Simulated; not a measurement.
# In4La2Pt2, PBE: a self-consistent calculation at fixed positions

Program: an electronic-structure code (development build), plane waves with its own PAW datasets. The cell is a known structure type with other elements put in, then strained and with its atoms displaced. It was generated, and needn't be a real material.

## Input

Lengths are in Å, energies in eV and positions fractional. Keys for the starting density, mixing and convergence are left out.

```yaml
crystal:
  lattice:
    - [4.397378, -0.000493, -0.000328]
    - [-0.000493, 4.399472, 0.000551]
    - [-0.000704, 0.001184, 9.449818]
  atoms:
    - { symbol: In, position: [0.241191, 0.246356, 0.803054] }
    - { symbol: In, position: [0.794707, 0.756569, 0.165384] }
    - { symbol: La, position: [0.702217, 0.751283, 0.76543] }
    - { symbol: La, position: [0.270039, 0.240739, 0.231766] }
    - { symbol: In, position: [0.784329, 0.262254, 0.486194] }
    - { symbol: In, position: [0.26884, 0.751014, 0.482423] }
    - { symbol: Pt, position: [0.748028, 0.251309, 0.007262] }
    - { symbol: Pt, position: [0.237644, 0.738641, 0.989567] }
kpoints:
  mp_grid: { grid: [4, 4, 2], shift: [0.0, 0.0, 0.0] }
magnetization:
  spin_polarized: false
scf:
  occupations: { method: fermi_dirac }
  lower_state_search: "off"
hamiltonian:
  pseudopotentials: { kind: paw }
  xc: pbe
basis:
  ecutwfc: 420
```

## Result

- Free energy: -59940.5226 eV per cell, -7492.5653 eV per atom (its zero depends on the PAW datasets)
- Energy extrapolated to zero smearing: -59940.3918 eV per cell
- Valence electrons: 110
- k-points at the start of the run: 20
- Spin: not polarised

Electrons near each atom are the smooth valence density's integral over a sphere (radii in Å: In 1.40, La 1.40, Pt 1.40). The spheres may overlap, only waves up to 11 Å⁻¹ are summed, and the values aren't ionic charges.

| Atom | Electrons |
|---|---|
| In 1 | 11.63 |
| In 2 | 11.77 |
| La 3 | 8.35 |
| La 4 | 8.36 |
| In 5 | 11.49 |
| In 6 | 11.50 |
| Pt 7 | 17.04 |
| Pt 8 | 17.06 |

Long-wave Fourier components of the smooth valence density, as its integral over the cell times exp(-iG·r), in electrons:

| h k l | d, Å | Re | Im |
|---|---|---|---|
| 0 0 1 | 9.450 | 22.1 | -1.04 |
| 0 0 2 | 4.725 | 22.2 | 1.73 |
| 0 1 0 | 4.399 | -0.74 | -0.03 |
| 1 0 0 | 4.397 | 2.35 | -0.77 |
| 0 1 1 | 3.989 | 3.60 | 1.08 |
| 0 1 -1 | 3.988 | -3.81 | 1.95 |
| 1 0 -1 | 3.987 | -5.05 | 4.32 |
| 1 0 1 | 3.987 | 7.43 | -1.21 |
| 0 1 2 | 3.220 | 4.90 | 1.80 |
| 0 1 -2 | 3.219 | -9.04 | 2.64 |
| 1 0 -2 | 3.219 | -10.8 | 4.26 |
| 1 0 2 | 3.219 | 14.6 | 1.14 |
| 0 0 3 | 3.150 | -9.98 | -8.49 |
| 1 -1 0 | 3.111 | -14.4 | 0.53 |

This state isn't known to be the ground state.
